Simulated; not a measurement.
# B4W4Co4, PBE: a self-consistent calculation at fixed positions

Program: an electronic-structure code (development build), plane waves with its own PAW datasets. The cell is strained, with displaced atoms. It was generated, and needn't be a real material.

## Input

Lengths are in Å, energies in eV and positions fractional. Keys for the starting density, mixing and convergence are left out.

```yaml
crystal:
  lattice:
    - [5.652002, 0.089846, -0.059881]
    - [0.050092, 3.173036, 0.037242]
    - [-0.069335, 0.077344, 6.436992]
  atoms:
    - { symbol: B, position: [0.764955, 0.231666, 0.607079] }
    - { symbol: B, position: [0.722885, 0.729317, 0.119792] }
    - { symbol: B, position: [0.277707, 0.293868, 0.857392] }
    - { symbol: B, position: [0.213695, 0.745199, 0.390111] }
    - { symbol: W, position: [0.002455, 0.219331, 0.163344] }
    - { symbol: W, position: [0.471485, 0.738594, 0.688216] }
    - { symbol: W, position: [0.535716, 0.230426, 0.325127] }
    - { symbol: W, position: [0.993969, 0.779346, 0.801712] }
    - { symbol: Co, position: [0.141883, 0.271059, 0.560839] }
    - { symbol: Co, position: [0.341494, 0.742344, 0.043916] }
    - { symbol: Co, position: [0.60304, 0.241227, 0.942742] }
    - { symbol: Co, position: [0.875777, 0.761073, 0.443086] }
kpoints:
  mp_grid: { grid: [3, 6, 3], shift: [0.0, 0.5, 0.5] }
magnetization:
  spin_polarized: false
scf:
  occupations: { method: fermi_dirac }
  lower_state_search: "off"
hamiltonian:
  pseudopotentials: { kind: paw }
  xc: pbe
basis:
  ecutwfc: 420
```

## Result

- Free energy: -62669.3963 eV per cell, -5222.4497 eV per atom (its zero depends on the PAW datasets)
- Energy extrapolated to zero smearing: -62669.3233 eV per cell
- Valence electrons: 136
- k-points at the start of the run: 27
- Spin: not polarised

Electrons near each atom are the smooth valence density's integral over a sphere (radii in Å: B 1.15, W 1.40, Co 1.39). The spheres may overlap, only waves up to 11 Å⁻¹ are summed, and the values aren't ionic charges.

| Atom | Electrons |
|---|---|
| B 1 | 3.42 |
| B 2 | 3.34 |
| B 3 | 3.78 |
| B 4 | 3.38 |
| W 5 | 12.86 |
| W 6 | 13.11 |
| W 7 | 12.85 |
| W 8 | 13.00 |
| Co 9 | 18.34 |
| Co 10 | 18.05 |
| Co 11 | 18.18 |
| Co 12 | 18.27 |

Long-wave Fourier components of the smooth valence density, as the integral over the cell of the density times exp(-iG·r), in electrons:

| h k l | d, Å | Re | Im |
|---|---|---|---|
| 0 0 1 | 6.434 | 0.09 | 3.37 |
| 1 0 0 | 5.649 | 0.36 | -4.01 |
| 1 0 -1 | 4.292 | -26.1 | -0.92 |
| 1 0 1 | 4.200 | -16.1 | -4.63 |
| 0 0 2 | 3.217 | 20.5 | -0.09 |
| 0 1 0 | 3.171 | 2.13 | 0.17 |
| 0 1 1 | 2.872 | -3.60 | -2.28 |
| 2 0 0 | 2.824 | 17.2 | -0.91 |
| 1 0 -2 | 2.822 | 19.1 | 1.70 |
| 0 1 -1 | 2.817 | 5.70 | 1.18 |
| 1 1 0 | 2.804 | 3.74 | 7.73 |
| 1 0 2 | 2.770 | -20.3 | -8.26 |
| 1 -1 0 | 2.728 | -0.30 | -0.77 |
| 2 0 -1 | 2.607 | -8.01 | -2.23 |

This state isn't known to be the ground state. Spin polarisation was switched off, and a magnetic state may lie much lower.
